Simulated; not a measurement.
# NbGa2Pd, r2SCAN: a self-consistent calculation at fixed positions

Program: an electronic-structure code (development build), plane waves with its own PAW datasets. The cell is a known structure type with other elements put in, then strained and with its atoms displaced. It was generated, and needn't be a real material.

## Input

Lengths are in Å, energies in eV and positions fractional. Keys for the starting density, mixing and convergence are left out.

```yaml
crystal:
  lattice:
    - [-0.012768, 3.143102, 3.129064]
    - [3.135002, 0.01919, 3.097106]
    - [3.147423, 3.123566, 0.006768]
  atoms:
    - { symbol: Nb, position: [0.987197, 0.991232, 0.013389] }
    - { symbol: Ga, position: [0.211773, 0.253099, 0.27996] }
    - { symbol: Ga, position: [0.720126, 0.722571, 0.799227] }
    - { symbol: Pd, position: [0.482183, 0.485813, 0.513746] }
kpoints:
  mp_grid: { grid: [5, 5, 5], shift: [0.5, 0.0, 0.5] }
magnetization:
  spin_polarized: false
scf:
  occupations: { method: fermi_dirac }
  lower_state_search: "off"
hamiltonian:
  pseudopotentials: { kind: paw }
  xc: r2scan
basis:
  ecutwfc: 500
```

## Result

- Free energy: -19130.8011 eV per cell, -4782.7003 eV per atom (its zero depends on the PAW datasets)
- Energy extrapolated to zero smearing: -19130.7405 eV per cell
- Valence electrons: 57
- k-points at the start of the run: 63
- Spin: not polarised

Electrons near each atom are the smooth valence density's integral over a sphere (radii in Å: Nb 1.40, Ga 1.40, Pd 1.40). The spheres may overlap, only waves up to 11 Å⁻¹ are summed, and the values aren't ionic charges.

| Atom | Electrons |
|---|---|
| Nb 1 | 11.41 |
| Ga 2 | 12.40 |
| Ga 3 | 12.40 |
| Pd 4 | 17.42 |

Long-wave Fourier components of the smooth valence density, as its integral over the cell times exp(-iG·r), in electrons:

| h k l | d, Å | Re | Im |
|---|---|---|---|
| 1 0 0 | 3.635 | -4.54 | -0.73 |
| 1 1 1 | 3.616 | -4.85 | -1.09 |
| 0 0 1 | 3.605 | -3.91 | 0.18 |
| 0 1 0 | 3.586 | -6.97 | -0.88 |
| 0 1 1 | 3.147 | 0.88 | 3.06 |
| 1 0 1 | 3.124 | 0.60 | 0.94 |
| 1 1 0 | 3.109 | 1.03 | -1.98 |
| 1 0 -1 | 2.221 | 26.2 | 9.11 |
| 2 1 1 | 2.217 | 27.2 | 6.30 |
| 1 -1 0 | 2.217 | 27.7 | 2.34 |
| 1 1 2 | 2.217 | 27.6 | -2.98 |
| 1 2 1 | 2.203 | 27.3 | 3.92 |
| 0 1 -1 | 2.190 | 26.4 | 6.75 |
| 1 -1 -1 | 1.901 | -4.21 | -0.67 |

This state isn't known to be the ground state.
